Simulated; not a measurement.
# B2Na2F6, HSE06: a self-consistent calculation at fixed positions

Program: an electronic-structure code (development build), plane waves with its own PAW datasets. The cell is a known structure type with other elements put in, at an estimated volume. It was generated, and needn't be a real material.

## Input

Lengths are in Å, energies in eV and positions fractional. Keys for the starting density, mixing and convergence are left out.

```yaml
crystal:
  lattice:
    - [2.957053, 0.0, 0.0]
    - [1.478526, -4.906654, 0.0]
    - [0.0, 0.0, -7.217223]
  atoms:
    - { symbol: B, position: [0.0, 0.0, 0.0] }
    - { symbol: B, position: [0.0, 0.0, 0.5] }
    - { symbol: Na, position: [0.254, 0.492, 0.75] }
    - { symbol: Na, position: [0.746, 0.508, 0.25] }
    - { symbol: F, position: [0.9276, 0.1448, 0.75] }
    - { symbol: F, position: [0.0724, 0.8552, 0.25] }
    - { symbol: F, position: [0.6273, 0.7454, 0.9424] }
    - { symbol: F, position: [0.3727, 0.2546, 0.4424] }
    - { symbol: F, position: [0.3727, 0.2546, 0.0576] }
    - { symbol: F, position: [0.6273, 0.7454, 0.5576] }
kpoints:
  mp_grid: { grid: [4, 2, 2], shift: [0, 0, 0] }
magnetization:
  spin_polarized: false
scf:
  occupations: { method: gaussian, width: 0.0274 }
hamiltonian:
  pseudopotentials: { kind: paw }
  xc: hse06
basis:
  ecutwfc: 420
```

## Result

The hybrid ran on the mesh above. Its free energy and density were then corrected to a 6×4×3 mesh, by adding the change that a PBE run showed between the two meshes.

- Free energy: -8130.0762 eV per cell, -813.0076 eV per atom (its zero depends on the PAW datasets)
- Valence electrons: 66
- k-points at the start of the run: 12
- Spin: not polarised

Electrons near each atom are the smooth valence density's integral over a sphere (radii in Å: B 1.15, Na 1.40, F 0.96). The spheres may overlap, only waves up to 11 Å⁻¹ are summed, and the values aren't ionic charges.

| Atom | Electrons |
|---|---|
| B 1 | 2.04 |
| B 2 | 2.04 |
| Na 3 | 8.41 |
| Na 4 | 8.41 |
| F 5 | 6.70 |
| F 6 | 6.70 |
| F 7 | 6.70 |
| F 8 | 6.70 |
| F 9 | 6.70 |
| F 10 | 6.70 |

Long-wave Fourier components of the smooth valence density, as its integral over the cell times exp(-iG·r), in electrons:

| h k l | d, Å | Re | Im |
|---|---|---|---|
| 0 1 0 | 4.907 | -4.52 | 0.00 |
| 0 1 1 | 4.058 | 1.75 | 0.00 |
| 0 1 -1 | 4.058 | -1.75 | 0.00 |
| 0 0 2 | 3.609 | -5.62 | 0.00 |
| 0 1 2 | 2.907 | 7.93 | 0.00 |
| 0 1 -2 | 2.907 | 7.93 | 0.00 |
| 1 1 0 | 2.831 | -3.89 | 0.00 |
| 1 0 0 | 2.831 | -3.89 | 0.00 |
| 1 0 1 | 2.636 | 2.99 | 0.00 |
| 1 0 -1 | 2.636 | -2.99 | 0.00 |
| 1 1 1 | 2.636 | -2.99 | 0.00 |
| 1 1 -1 | 2.636 | 2.99 | 0.00 |
| 0 2 0 | 2.453 | -8.25 | 0.00 |
| 0 2 1 | 2.323 | 8.09 | 0.00 |

This state isn't known to be the ground state.
